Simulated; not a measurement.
# Si4, r2SCAN: a self-consistent calculation at fixed positions

Program: an electronic-structure code (development build), plane waves with its own PAW datasets. The cell is strained, with displaced atoms. It was generated, and needn't be a real material.

## Input

Lengths are in Å, energies in eV and positions fractional. Keys for the starting density, mixing and convergence are left out.

```yaml
crystal:
  lattice:
    - [-2.674101, 5.397522, 2.719159]
    - [2.705391, 0.020459, 2.709532]
    - [2.728046, 2.726832, -0.002197]
  atoms:
    - { symbol: Si, position: [0.997968, 0.049063, 0.969946] }
    - { symbol: Si, position: [0.509878, 0.488499, 0.988751] }
    - { symbol: Si, position: [0.122605, 0.368891, 0.247418] }
    - { symbol: Si, position: [0.62419, 0.889535, 0.206344] }
kpoints:
  mp_grid: { grid: [3, 6, 6], shift: [0.0, 0.0, 0.0] }
magnetization:
  spin_polarized: false
scf:
  occupations: { method: methfessel_paxton, width: 0.1609 }
  lower_state_search: "off"
hamiltonian:
  pseudopotentials: { kind: paw }
  xc: r2scan
basis:
  ecutwfc: 500
```

## Result

- Free energy: -2555.8757 eV per cell, -638.9689 eV per atom (its zero depends on the PAW datasets)
- Energy extrapolated to zero smearing: -2555.8760 eV per cell
- Valence electrons: 16
- k-points at the start of the run: 56
- Spin: not polarised

Electrons near each atom are the smooth valence density's integral over a sphere (radii in Å: Si 1.40). The spheres may overlap, only waves up to 11 Å⁻¹ are summed, and the values aren't ionic charges.

| Atom | Electrons |
|---|---|
| Si 1 | 3.62 |
| Si 2 | 3.61 |
| Si 3 | 3.57 |
| Si 4 | 3.66 |

Long-wave Fourier components of the smooth valence density, as its integral over the cell times exp(-iG·r), in electrons:

| h k l | d, Å | Re | Im |
|---|---|---|---|
| 1 0 0 | 6.236 | 0.04 | 0.24 |
| 1 0 1 | 3.279 | -0.28 | 0.45 |
| 0 1 1 | 3.278 | 0.12 | -0.21 |
| 0 1 0 | 3.264 | 0.07 | -0.61 |
| 0 0 1 | 3.146 | 2.86 | -2.15 |
| 1 1 1 | 3.142 | 2.22 | 2.50 |
| 2 0 0 | 3.118 | 2.49 | -2.57 |
| 1 -1 0 | 3.111 | 2.27 | 2.65 |
| 1 1 0 | 2.713 | -0.03 | -0.16 |
| 1 -1 -1 | 2.709 | -0.01 | 0.10 |
| 2 0 1 | 2.708 | 0.01 | -0.13 |
| 1 0 -1 | 2.496 | -0.12 | 0.10 |
| 2 1 1 | 2.493 | 0.02 | -0.10 |
| 2 -1 0 | 2.467 | 0.01 | 0.24 |

This state isn't known to be the ground state.
